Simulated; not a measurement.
# SrGaHGe, PBE: a self-consistent calculation at fixed positions

Program: an electronic-structure code (development build), plane waves with its own PAW datasets. The cell is a known structure type with other elements put in, at an estimated volume. It was generated, and needn't be a real material.

## Input

Lengths are in Å, energies in eV and positions fractional. Keys for the starting density, mixing and convergence are left out.

```yaml
crystal:
  lattice:
    - [2.134017, 3.696225, 0.0]
    - [-2.134017, 3.696225, 0.0]
    - [0.0, 0.0, 5.097978]
  atoms:
    - { symbol: Sr, position: [0.0, 0.0, 0.0] }
    - { symbol: Ga, position: [0.6667, 0.6666, 0.5494] }
    - { symbol: H, position: [0.6667, 0.6666, 0.9031] }
    - { symbol: Ge, position: [0.3333, 0.3334, 0.4444] }
kpoints:
  mp_grid: { grid: [5, 5, 4], shift: [0.0, 0.0, 0.5] }
magnetization:
  spin_polarized: false
scf:
  occupations: { method: fermi_dirac }
  lower_state_search: "off"
hamiltonian:
  pseudopotentials: { kind: paw }
  xc: pbe
basis:
  ecutwfc: 420
```

## Result

- Free energy: -11639.9652 eV per cell, -2909.9913 eV per atom (its zero depends on the PAW datasets)
- Energy extrapolated to zero smearing: -11639.9636 eV per cell
- Valence electrons: 38
- k-points at the start of the run: 30
- Spin: not polarised

Electrons near each atom are the smooth valence density's integral over a sphere (radii in Å: Sr 1.40, Ga 1.40, H 0.66, Ge 1.40). The spheres may overlap, only waves up to 11 Å⁻¹ are summed, and the values aren't ionic charges.

| Atom | Electrons |
|---|---|
| Sr 1 | 8.04 |
| Ga 2 | 12.20 |
| H 3 | 0.66 |
| Ge 4 | 13.08 |

Long-wave Fourier components of the smooth valence density, as its integral over the cell times exp(-iG·r), in electrons:

| h k l | d, Å | Re | Im |
|---|---|---|---|
| 0 0 1 | 5.098 | -14.1 | -0.23 |
| 0 1 0 | 3.696 | -5.20 | 0.00 |
| 1 0 0 | 3.696 | -5.18 | 0.00 |
| 1 1 0 | 3.696 | -5.18 | 0.00 |
| 0 1 1 | 2.992 | 7.51 | 1.00 |
| 0 1 -1 | 2.992 | 18.8 | 0.83 |
| 1 0 1 | 2.992 | 7.50 | 1.00 |
| 1 0 -1 | 2.992 | 18.8 | 0.83 |
| 1 1 1 | 2.992 | 18.8 | -0.83 |
| 1 1 -1 | 2.992 | 7.50 | -1.00 |
| 0 0 2 | 2.549 | 17.3 | 1.38 |
| 1 -1 0 | 2.134 | 18.1 | 0.00 |
| 1 2 0 | 2.134 | 18.1 | 0.00 |
| 2 1 0 | 2.134 | 18.1 | 0.00 |

This state isn't known to be the ground state.
